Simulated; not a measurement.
# Se4Ag4Bi4, RPBE: a self-consistent calculation at fixed positions

Program: an electronic-structure code (development build), plane waves with its own PAW datasets. The cell is a known structure type with other elements put in, at an estimated volume. It was generated, and needn't be a real material.

## Input

Lengths are in Å, energies in eV and positions fractional. Keys for the starting density, mixing and convergence are left out.

```yaml
crystal:
  lattice:
    - [7.54781, 0.0, 0.0]
    - [0.0, 4.682296, 0.0]
    - [0.0, 0.0, 8.773941]
  atoms:
    - { symbol: Se, position: [0.3179, 0.25, 0.1048] }
    - { symbol: Se, position: [0.1821, 0.75, 0.6048] }
    - { symbol: Se, position: [0.8179, 0.25, 0.3952] }
    - { symbol: Se, position: [0.6821, 0.75, 0.8952] }
    - { symbol: Ag, position: [0.6706, 0.25, 0.0822] }
    - { symbol: Ag, position: [0.8294, 0.75, 0.5822] }
    - { symbol: Ag, position: [0.1706, 0.25, 0.4178] }
    - { symbol: Ag, position: [0.3294, 0.75, 0.9178] }
    - { symbol: Bi, position: [0.5005, 0.25, 0.6772] }
    - { symbol: Bi, position: [0.9995, 0.75, 0.1772] }
    - { symbol: Bi, position: [0.0005, 0.25, 0.8228] }
    - { symbol: Bi, position: [0.4995, 0.75, 0.3228] }
kpoints:
  mp_grid: { grid: [3, 4, 2], shift: [0.0, 0.0, 0.0] }
magnetization:
  spin_polarized: false
scf:
  occupations: { method: fermi_dirac, width: 0.0542 }
  lower_state_search: "off"
hamiltonian:
  pseudopotentials: { kind: paw }
  xc: rpbe
basis:
  ecutwfc: 420
```

## Result

- Free energy: -101941.6507 eV per cell, -8495.1376 eV per atom (its zero depends on the PAW datasets)
- Energy extrapolated to zero smearing: -101941.6283 eV per cell
- Valence electrons: 200
- k-points at the start of the run: 12
- Spin: not polarised

Electrons near each atom are the smooth valence density's integral over a sphere (radii in Å: Se 1.40, Ag 1.40, Bi 1.40). The spheres may overlap, only waves up to 11 Å⁻¹ are summed, and the values aren't ionic charges.

| Atom | Electrons |
|---|---|
| Se 1 | 14.85 |
| Se 2 | 14.85 |
| Se 3 | 14.85 |
| Se 4 | 14.85 |
| Ag 5 | 17.94 |
| Ag 6 | 17.94 |
| Ag 7 | 17.94 |
| Ag 8 | 17.94 |
| Bi 9 | 12.57 |
| Bi 10 | 12.57 |
| Bi 11 | 12.57 |
| Bi 12 | 12.57 |

Long-wave Fourier components of the smooth valence density, as its integral over the cell times exp(-iG·r), in electrons:

| h k l | d, Å | Re | Im |
|---|---|---|---|
| 1 0 1 | 5.722 | -25.0 | 0.00 |
| 1 0 -1 | 5.722 | -25.0 | 0.00 |
| 0 0 2 | 4.387 | 18.9 | 0.00 |
| 0 1 1 | 4.131 | -24.4 | 0.00 |
| 0 1 -1 | 4.131 | 24.4 | 0.00 |
| 1 0 2 | 3.793 | 0.41 | 0.00 |
| 1 0 -2 | 3.793 | -0.41 | 0.00 |
| 2 0 0 | 3.774 | -25.2 | 0.00 |
| 1 1 1 | 3.624 | 8.45 | 0.00 |
| 1 1 -1 | 3.624 | 8.45 | 0.00 |
| 1 -1 1 | 3.624 | -8.45 | 0.00 |
| 1 -1 -1 | 3.624 | -8.45 | 0.00 |
| 2 0 1 | 3.467 | -1.03 | 0.00 |
| 2 0 -1 | 3.467 | 1.03 | 0.00 |

This state isn't known to be the ground state.
